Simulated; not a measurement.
# Sc2Cd6Sn4Hf4, r2SCAN: a self-consistent calculation at fixed positions

Program: an electronic-structure code (development build), plane waves with its own PAW datasets. The cell is a stack of two films. It was generated, and needn't be a real material.

## Input

Lengths are in Å, energies in eV and positions fractional. Keys for the starting density, mixing and convergence are left out.

```yaml
crystal:
  lattice:
    - [6.010472, 0.049107, 0.052092]
    - [0.043024, 5.176463, -0.068566]
    - [0.105813, -0.158967, 12.254626]
  atoms:
    - { symbol: Sc, position: [0.767044, 0.181873, 0.37707] }
    - { symbol: Sc, position: [0.746161, 0.677987, 0.069911] }
    - { symbol: Cd, position: [0.001957, 0.167734, 0.147689] }
    - { symbol: Cd, position: [0.990929, 0.6689, 0.30948] }
    - { symbol: Cd, position: [0.262422, 0.180741, 0.374176] }
    - { symbol: Cd, position: [0.51564, 0.666242, 0.300372] }
    - { symbol: Cd, position: [0.528856, 0.187497, 0.161616] }
    - { symbol: Cd, position: [0.243729, 0.668257, 0.076332] }
    - { symbol: Sn, position: [0.021445, 0.650522, 0.645497] }
    - { symbol: Sn, position: [0.528611, 0.461193, 0.795381] }
    - { symbol: Sn, position: [0.324416, 0.166391, 0.56408] }
    - { symbol: Sn, position: [0.82574, 0.963419, 0.887907] }
    - { symbol: Hf, position: [0.348713, 0.966987, 0.799275] }
    - { symbol: Hf, position: [0.827561, 0.165617, 0.651965] }
    - { symbol: Hf, position: [0.026408, 0.465414, 0.889223] }
    - { symbol: Hf, position: [0.504375, 0.64322, 0.566621] }
kpoints:
  mp_grid: { grid: [3, 4, 2], shift: [0.5, 0.5, 0.0] }
magnetization:
  spin_polarized: false
scf:
  occupations: { method: fermi_dirac, width: 0.0418 }
  lower_state_search: "off"
hamiltonian:
  pseudopotentials: { kind: paw }
  xc: r2scan
basis:
  ecutwfc: 500
```

## Result

- Free energy: -140974.4798 eV per cell, -8810.9050 eV per atom (its zero depends on the PAW datasets)
- Energy extrapolated to zero smearing: -140974.4419 eV per cell
- Valence electrons: 302
- k-points at the start of the run: 12
- Spin: not polarised

Electrons near each atom are the smooth valence density's integral over a sphere (radii in Å: Sc 1.40, Cd 1.40, Sn 1.40, Hf 1.40). The spheres may overlap, only waves up to 11 Å⁻¹ are summed, and the values aren't ionic charges.

| Atom | Electrons |
|---|---|
| Sc 1 | 9.38 |
| Sc 2 | 9.51 |
| Cd 3 | 18.75 |
| Cd 4 | 18.75 |
| Cd 5 | 18.99 |
| Cd 6 | 18.80 |
| Cd 7 | 18.78 |
| Cd 8 | 18.81 |
| Sn 9 | 12.40 |
| Sn 10 | 12.47 |
| Sn 11 | 12.60 |
| Sn 12 | 12.45 |
| Hf 13 | 23.86 |
| Hf 14 | 23.89 |
| Hf 15 | 23.91 |
| Hf 16 | 23.88 |

Long-wave Fourier components of the smooth valence density, as its integral over the cell times exp(-iG·r), in electrons:

| h k l | d, Å | Re | Im |
|---|---|---|---|
| 0 0 1 | 12.250 | -2.82 | 5.40 |
| 0 0 2 | 6.125 | -34.2 | -9.92 |
| 1 0 0 | 6.009 | -2.33 | -12.5 |
| 1 0 1 | 5.433 | 22.0 | -0.79 |
| 1 0 -1 | 5.358 | 32.7 | -4.31 |
| 0 1 0 | 5.175 | -6.85 | -4.43 |
| 0 1 -1 | 4.813 | -5.04 | 1.68 |
| 0 1 1 | 4.722 | -2.89 | 12.1 |
| 1 0 2 | 4.328 | 18.7 | 5.83 |
| 1 0 -2 | 4.252 | -10.9 | -17.2 |
| 0 0 3 | 4.083 | -2.92 | 15.0 |
| 0 1 -2 | 4.005 | -8.32 | 14.0 |
| 1 1 0 | 3.954 | 3.20 | -13.9 |
| 0 1 2 | 3.902 | -23.9 | 2.22 |

This state isn't known to be the ground state.
